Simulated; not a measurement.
# Se4Os, r2SCAN: a self-consistent calculation at fixed positions

Program: an electronic-structure code (development build), plane waves with its own PAW datasets. The cell is a known structure type with other elements put in, at an estimated volume. It was generated, and needn't be a real material.

## Input

Lengths are in Å, energies in eV and positions fractional. Keys for the starting density, mixing and convergence are left out.

```yaml
crystal:
  lattice:
    - [0.0, 6.232301, 0.0]
    - [5.970324, -3.116151, 0.0]
    - [3.064679, 0.0, -5.788167]
  atoms:
    - { symbol: Se, position: [0.34, 0.26, 0.07] }
    - { symbol: Se, position: [0.08, 0.74, 0.93] }
    - { symbol: Se, position: [0.9, 0.22, 0.69] }
    - { symbol: Se, position: [0.68, 0.78, 0.31] }
    - { symbol: Os, position: [0.0, 0.0, 0.0] }
kpoints:
  mp_grid: { grid: [4, 4, 3], shift: [0.0, 0.5, 0.0] }
magnetization:
  spin_polarized: false
scf:
  occupations: { method: fermi_dirac }
  lower_state_search: "off"
hamiltonian:
  pseudopotentials: { kind: paw }
  xc: r2scan
basis:
  ecutwfc: 500
```

## Result

- Free energy: -33308.6762 eV per cell, -6661.7352 eV per atom (its zero depends on the PAW datasets)
- Energy extrapolated to zero smearing: -33308.6634 eV per cell
- Valence electrons: 80
- k-points at the start of the run: 16
- Spin: not polarised

Electrons near each atom are the smooth valence density's integral over a sphere (radii in Å: Se 1.40, Os 1.40). The spheres may overlap, only waves up to 11 Å⁻¹ are summed, and the values aren't ionic charges.

| Atom | Electrons |
|---|---|
| Se 1 | 15.04 |
| Se 2 | 15.04 |
| Se 3 | 15.03 |
| Se 4 | 15.03 |
| Os 5 | 15.19 |

Long-wave Fourier components of the smooth valence density, as its integral over the cell times exp(-iG·r), in electrons:

| h k l | d, Å | Re | Im |
|---|---|---|---|
| 0 0 1 | 5.788 | 28.7 | 0.00 |
| 1 0 0 | 5.366 | 23.2 | 2.32 |
| 1 -1 0 | 5.366 | 23.2 | 2.32 |
| 0 1 1 | 5.336 | 23.1 | 0.00 |
| 0 1 0 | 5.276 | 16.5 | 0.00 |
| 1 0 1 | 4.506 | 16.1 | 0.00 |
| 1 -1 -1 | 4.506 | 16.1 | 0.00 |
| 1 0 -1 | 3.538 | 10.6 | -41.6 |
| 1 -1 1 | 3.538 | 10.6 | -41.6 |
| 1 1 1 | 3.325 | 9.97 | 43.7 |
| 1 -2 -1 | 3.325 | 9.97 | 43.7 |
| 0 1 2 | 3.261 | -27.1 | 0.00 |
| 0 1 -1 | 3.221 | -4.37 | 0.00 |
| 2 -1 0 | 3.116 | -29.5 | -0.01 |

This state isn't known to be the ground state.
